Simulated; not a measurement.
# GdAgGa3, a composed functional: a self-consistent calculation at fixed positions

Program: an electronic-structure code (development build), plane waves with its own PAW datasets. The cell is a known structure type with other elements put in, at an estimated volume. It was generated, and needn't be a real material.

## Input

Lengths are in Å, energies in eV and positions fractional. Keys for the starting density, mixing and convergence are left out.

```yaml
crystal:
  lattice:
    - [0.0, 4.159928, 0.0]
    - [4.159928, 0.0, 0.0]
    - [2.079964, 2.079964, -5.318679]
  atoms:
    - { symbol: Gd, position: [0.11609, 0.11609, 0.76782] }
    - { symbol: Ag, position: [0.5141, 0.5141, 0.9718] }
    - { symbol: Ga, position: [0.86627, 0.36627, 0.26746] }
    - { symbol: Ga, position: [0.36627, 0.86627, 0.26746] }
    - { symbol: Ga, position: [0.7359, 0.7359, 0.5282] }
kpoints:
  mp_grid: { grid: [5, 5, 4], shift: [0.5, 0.5, 0.0] }
magnetization:
  spin_polarized: false
scf:
  occupations: { method: fermi_dirac, width: 0.0283 }
  lower_state_search: standard
hamiltonian:
  pseudopotentials: { kind: paw }
  xc: { exchange: r2scan, correlation: pbesol }
basis:
  ecutwfc: 500
```

## Result

- Free energy: -28350.2291 eV per cell, -5670.0458 eV per atom (its zero depends on the PAW datasets)
- Energy extrapolated to zero smearing: -28350.2257 eV per cell
- Valence electrons: 76
- k-points at the start of the run: 33
- Spin: not polarised

Electrons near each atom are the smooth valence density's integral over a sphere (radii in Å: Gd 1.40, Ag 1.40, Ga 1.40). The spheres may overlap, only waves up to 11 Å⁻¹ are summed, and the values aren't ionic charges.

| Atom | Electrons |
|---|---|
| Gd 1 | 15.83 |
| Ag 2 | 18.52 |
| Ga 3 | 12.26 |
| Ga 4 | 12.26 |
| Ga 5 | 12.55 |

Long-wave Fourier components of the smooth valence density, as its integral over the cell times exp(-iG·r), in electrons:

| h k l | d, Å | Re | Im |
|---|---|---|---|
| 0 0 1 | 5.319 | 4.21 | -3.01 |
| 0 1 0 | 3.874 | -6.15 | 3.17 |
| 0 1 1 | 3.874 | -6.15 | -3.17 |
| 1 0 0 | 3.874 | -6.15 | 3.17 |
| 1 0 1 | 3.874 | -6.15 | -3.17 |
| 1 1 1 | 2.942 | 13.7 | 0.01 |
| 1 -1 0 | 2.942 | 13.7 | 0.00 |
| 0 1 2 | 2.699 | -14.5 | 13.1 |
| 0 1 -1 | 2.699 | -14.5 | -13.1 |
| 1 0 2 | 2.699 | -14.5 | 13.1 |
| 1 0 -1 | 2.699 | -14.5 | -13.1 |
| 0 0 2 | 2.659 | -6.97 | 6.82 |
| 1 1 0 | 2.574 | 5.60 | -29.1 |
| 1 1 2 | 2.574 | 5.59 | 29.1 |

This state isn't known to be the ground state.
